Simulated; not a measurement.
# K4Te4, PBEsol with spin-orbit coupling: a self-consistent calculation at fixed positions

Program: an electronic-structure code (development build), plane waves with its own PAW datasets. The cell is a known structure type with other elements put in, at an estimated volume. It was generated, and needn't be a real material.

## Input

Lengths are in Å, energies in eV and positions fractional. Keys for the starting density, mixing and convergence are left out.

```yaml
crystal:
  lattice:
    - [7.218484, 0.0, 0.0]
    - [8.2e-05, 7.236652, 0.0]
    - [-0.000948, -0.001815, 7.432537]
  atoms:
    - { symbol: K, position: [0.25296, 0.25017, 0.25282] }
    - { symbol: K, position: [0.74702, 0.75017, 0.24717] }
    - { symbol: K, position: [0.24701, 0.74982, 0.75281] }
    - { symbol: K, position: [0.75296, 0.24982, 0.7472] }
    - { symbol: Te, position: [0.50038, 0.49769, 0.99825] }
    - { symbol: Te, position: [0.49965, 0.99769, 0.50174] }
    - { symbol: Te, position: [0.99964, 0.50233, 0.49826] }
    - { symbol: Te, position: [0.00039, 0.00233, 0.00175] }
kpoints:
  mp_grid: { grid: [3, 3, 3], shift: [0.5, 0.5, 0.5] }
magnetization:
  noncollinear: true
  spin_orbit: true
scf:
  occupations: { method: cold, width: 0.0592 }
hamiltonian:
  pseudopotentials: { kind: paw_fr }
  xc: pbesol
basis:
  ecutwfc: 420
```

## Result

- Free energy: -33681.3555 eV per cell, -4210.1694 eV per atom (its zero depends on the PAW datasets)
- Energy extrapolated to zero smearing: -33681.3513 eV per cell
- Valence electrons: 100
- k-points at the start of the run: 14
- Spin: spinor wavefunctions, with every site's spin moment under 0.01 μB

Electrons near each atom are the smooth valence density's integral over a sphere (radii in Å: K 1.40, Te 1.40). The spheres may overlap, only waves up to 11 Å⁻¹ are summed, and the values aren't ionic charges.

| Atom | Electrons |
|---|---|
| K 1 | 7.89 |
| K 2 | 7.89 |
| K 3 | 7.89 |
| K 4 | 7.89 |
| Te 5 | 14.08 |
| Te 6 | 14.08 |
| Te 7 | 14.08 |
| Te 8 | 14.08 |

Long-wave Fourier components of the smooth valence density, as its integral over the cell times exp(-iG·r), in electrons:

| h k l | d, Å | Re | Im |
|---|---|---|---|
| 0 1 -1 | 5.186 | 0.00 | -0.28 |
| 0 1 1 | 5.184 | 0.00 | -0.28 |
| 1 0 -1 | 5.179 | 0.00 | 0.06 |
| 1 0 1 | 5.178 | 0.00 | -0.06 |
| 1 1 0 | 5.111 | 0.00 | -0.09 |
| 1 -1 0 | 5.111 | 0.00 | -0.09 |
| 1 1 -1 | 4.212 | 47.9 | -25.5 |
| 1 -1 1 | 4.211 | 47.9 | -25.5 |
| 1 -1 -1 | 4.211 | 47.9 | 25.4 |
| 1 1 1 | 4.211 | 47.9 | 25.4 |
| 0 0 2 | 3.716 | 20.4 | 0.00 |
| 0 2 0 | 3.618 | 20.0 | -0.01 |
| 2 0 0 | 3.609 | 20.0 | -0.01 |
| 0 1 -2 | 3.306 | 0.00 | 0.88 |

A later search on this cell and these settings reached a state 25 meV per atom lower, so the state above isn't the ground state.
